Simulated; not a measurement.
# Au, PBE: a self-consistent calculation at fixed positions

Program: an electronic-structure code (development build), plane waves with its own PAW datasets. The cell is a known structure type with other elements put in, at an estimated volume. It was generated, and needn't be a real material.

## Input

Lengths are in Å, energies in eV and positions fractional. Keys for the starting density, mixing and convergence are left out.

```yaml
crystal:
  lattice:
    - [0.0, 2.140414, 2.140414]
    - [2.140414, 0.0, 2.140414]
    - [2.140414, 2.140414, 0.0]
  atoms:
    - { symbol: Au, position: [0.0, 0.0, 0.0] }
kpoints:
  mp_grid: { grid: [7, 7, 7], shift: [0.0, 0.0, 0.0] }
magnetization:
  spin_polarized: false
scf:
  occupations: { method: fermi_dirac, width: 0.0643 }
  lower_state_search: "off"
hamiltonian:
  pseudopotentials: { kind: paw }
  xc: pbe
basis:
  ecutwfc: 420
```

## Result

- Free energy: -13149.3234 eV per cell, -13149.3234 eV per atom (its zero depends on the PAW datasets)
- Energy extrapolated to zero smearing: -13149.3226 eV per cell
- Valence electrons: 19
- k-points at the start of the run: 20
- Spin: not polarised

Electrons near each atom are the smooth valence density's integral over a sphere (radii in Å: Au 1.40). The spheres may overlap, only waves up to 11 Å⁻¹ are summed, and the values aren't ionic charges.

| Atom | Electrons |
|---|---|
| Au 1 | 17.69 |

Long-wave Fourier components of the smooth valence density, as its integral over the cell times exp(-iG·r), in electrons:

| h k l | d, Å | Re | Im |
|---|---|---|---|
| 0 0 1 | 2.471 | 9.56 | 0.00 |
| 0 1 0 | 2.471 | 9.56 | 0.00 |
| 1 0 0 | 2.471 | 9.56 | 0.00 |
| 1 1 1 | 2.471 | 9.56 | 0.00 |
| 0 1 1 | 2.140 | 7.88 | 0.00 |
| 1 0 1 | 2.140 | 7.88 | 0.00 |
| 1 1 0 | 2.140 | 7.88 | 0.00 |
| 0 1 -1 | 1.514 | 3.90 | 0.00 |
| 1 0 -1 | 1.514 | 3.90 | 0.00 |
| 1 1 2 | 1.514 | 3.90 | 0.00 |
| 1 2 1 | 1.514 | 3.90 | 0.00 |
| 1 -1 0 | 1.514 | 3.90 | 0.00 |
| 2 1 1 | 1.514 | 3.90 | 0.00 |
| 0 1 2 | 1.291 | 2.31 | 0.00 |

This state isn't known to be the ground state.
